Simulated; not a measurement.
# O4ClBi2Dy, PBE: a self-consistent calculation at fixed positions

Program: an electronic-structure code (development build), plane waves with its own PAW datasets. The cell is strained, with displaced atoms. It was generated, and needn't be a real material.

## Input

Lengths are in Å, energies in eV and positions fractional. Keys for the starting density, mixing and convergence are left out.

```yaml
crystal:
  lattice:
    - [3.916022, 0.139956, -0.031742]
    - [0.139956, 4.030761, 0.016624]
    - [-0.073217, 0.038346, 9.17889]
  atoms:
    - { symbol: O, position: [0.476948, 0.017933, 0.831818] }
    - { symbol: O, position: [0.037061, 0.46042, 0.855702] }
    - { symbol: O, position: [0.51071, 0.018689, 0.155932] }
    - { symbol: O, position: [0.965658, 0.536249, 0.142375] }
    - { symbol: Cl, position: [0.968164, 0.061853, 0.500339] }
    - { symbol: Bi, position: [0.524541, 0.551438, 0.740447] }
    - { symbol: Bi, position: [0.539455, 0.436046, 0.274396] }
    - { symbol: Dy, position: [0.037706, 0.08603, 0.990372] }
kpoints:
  mp_grid: { grid: [5, 5, 2], shift: [0.5, 0.5, 0.0] }
magnetization:
  spin_polarized: false
scf:
  occupations: { method: fermi_dirac }
  lower_state_search: "off"
hamiltonian:
  pseudopotentials: { kind: paw }
  xc: pbe
basis:
  ecutwfc: 420
```

## Result

- Free energy: -38747.3446 eV per cell, -4843.4181 eV per atom (its zero depends on the PAW datasets)
- Energy extrapolated to zero smearing: -38746.9692 eV per cell
- Valence electrons: 81
- k-points at the start of the run: 26
- Spin: not polarised

Electrons near each atom are the smooth valence density's integral over a sphere (radii in Å: O 0.95, Cl 1.28, Bi 1.40, Dy 1.40). The spheres may overlap, only waves up to 11 Å⁻¹ are summed, and the values aren't ionic charges.

| Atom | Electrons |
|---|---|
| O 1 | 5.72 |
| O 2 | 5.77 |
| O 3 | 5.68 |
| O 4 | 5.64 |
| Cl 5 | 6.17 |
| Bi 6 | 12.77 |
| Bi 7 | 12.80 |
| Dy 8 | 18.15 |

Long-wave Fourier components of the smooth valence density, as its integral over the cell times exp(-iG·r), in electrons:

| h k l | d, Å | Re | Im |
|---|---|---|---|
| 0 0 1 | 9.178 | 22.6 | 1.49 |
| 0 0 2 | 4.589 | -7.38 | 3.39 |
| 0 1 0 | 4.023 | -1.04 | -11.6 |
| 1 0 0 | 3.908 | -0.34 | 0.90 |
| 0 1 1 | 3.697 | 5.05 | -5.30 |
| 0 1 -1 | 3.672 | 13.4 | -6.56 |
| 1 0 -1 | 3.618 | 8.70 | -5.28 |
| 1 0 1 | 3.575 | 15.9 | -4.36 |
| 0 0 3 | 3.059 | -3.33 | 0.37 |
| 0 1 2 | 3.039 | 30.6 | -7.20 |
| 0 1 -2 | 3.011 | 22.4 | -6.60 |
| 1 0 -2 | 3.000 | 29.9 | -5.34 |
| 1 0 2 | 2.951 | 34.9 | -4.47 |
| 1 1 0 | 2.908 | 8.61 | -11.0 |

This state isn't known to be the ground state.
